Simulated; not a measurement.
# N8Be7Ca4, r2SCAN: a self-consistent calculation at fixed positions

Program: an electronic-structure code (development build), plane waves with its own PAW datasets. The cell is a crystal's, with a point defect. It was generated, and needn't be a real material.

## Input

Lengths are in Å, energies in eV and positions fractional. Keys for the starting density, mixing and convergence are left out.

```yaml
crystal:
  lattice:
    - [-5.770673, -0.107099, 7.401196]
    - [2.717014, -2.762708, 3.607817]
    - [2.815649, 2.852879, 3.600974]
  atoms:
    - { symbol: "N", position: [0.083285, 0.586558, 0.240586] }
    - { symbol: "N", position: [0.585378, 0.077684, 0.750133] }
    - { symbol: "N", position: [0.165898, 0.001985, 0.672062] }
    - { symbol: "N", position: [0.661315, 0.498655, 0.164378] }
    - { symbol: "N", position: [0.415184, 0.89953, 0.255588] }
    - { symbol: "N", position: [0.915558, 0.405472, 0.757328] }
    - { symbol: "N", position: [0.333069, 0.503651, 0.825833] }
    - { symbol: "N", position: [0.837107, 0.001981, 0.338979] }
    - { symbol: Be, position: [0.311516, 0.820514, 0.563661] }
    - { symbol: Be, position: [0.812696, 0.31302, 0.060737] }
    - { symbol: Be, position: [0.440374, 0.181231, 0.935158] }
    - { symbol: Be, position: [0.938672, 0.685157, 0.44579] }
    - { symbol: Be, position: [0.688036, 0.193553, 0.429042] }
    - { symbol: Be, position: [0.060404, 0.310882, 0.560292] }
    - { symbol: Be, position: [0.56618, 0.814227, 0.062142] }
    - { symbol: Ca, position: [0.125735, 0.123957, 0.118942] }
    - { symbol: Ca, position: [0.624006, 0.62043, 0.6237] }
    - { symbol: Ca, position: [0.371008, 0.373911, 0.37421] }
    - { symbol: Ca, position: [0.87226, 0.871486, 0.88547] }
kpoints:
  mp_grid: { grid: [2, 4, 4], shift: [0.0, 0.0, 0.5] }
magnetization:
  spin_polarized: false
scf:
  occupations: { method: methfessel_paxton, width: 0.0384 }
  lower_state_search: "off"
hamiltonian:
  pseudopotentials: { kind: paw }
  xc: r2scan
basis:
  ecutwfc: 500
```

## Result

- Free energy: -11036.3553 eV per cell, -580.8608 eV per atom (its zero depends on the PAW datasets)
- Energy extrapolated to zero smearing: -11036.3551 eV per cell
- Valence electrons: 94
- k-points at the start of the run: 16
- Spin: not polarised

Electrons near each atom are the smooth valence density's integral over a sphere (radii in Å: N 1.02, Be 1.31, Ca 1.40). The spheres may overlap, only waves up to 11 Å⁻¹ are summed, and the values aren't ionic charges.

| Atom | Electrons |
|---|---|
| N 1 | 4.77 |
| N 2 | 5.03 |
| N 3 | 4.81 |
| N 4 | 5.09 |
| N 5 | 5.01 |
| N 6 | 5.04 |
| N 7 | 4.79 |
| N 8 | 5.05 |
| Be 9 | 3.62 |
| Be 10 | 3.66 |
| Be 11 | 3.51 |
| Be 12 | 3.59 |
| Be 13 | 3.69 |
| Be 14 | 3.65 |
| Be 15 | 3.85 |
| Ca 16 | 8.38 |
| Ca 17 | 8.42 |
| Ca 18 | 8.40 |
| Ca 19 | 8.40 |

Long-wave Fourier components of the smooth valence density, as its integral over the cell times exp(-iG·r), in electrons:

| h k l | d, Å | Re | Im |
|---|---|---|---|
| 1 0 0 | 9.081 | -0.58 | 1.40 |
| 0 0 1 | 4.789 | -0.34 | -0.39 |
| 0 1 0 | 4.676 | 0.26 | -0.81 |
| 2 0 0 | 4.540 | 0.45 | 0.67 |
| 1 1 0 | 4.453 | 0.06 | -1.34 |
| 1 0 1 | 4.447 | -0.02 | 0.92 |
| 1 1 1 | 4.417 | -0.25 | -1.30 |
| 0 1 1 | 4.397 | 1.61 | -0.21 |
| 1 0 -1 | 4.052 | 15.9 | 1.28 |
| 1 -1 0 | 3.913 | 16.1 | 0.73 |
| 2 1 1 | 3.651 | 12.4 | -0.28 |
| 1 -1 -1 | 3.616 | 0.75 | -0.42 |
| 2 1 0 | 3.550 | -1.08 | 0.77 |
| 2 0 1 | 3.497 | 0.82 | -0.13 |

This state isn't known to be the ground state.
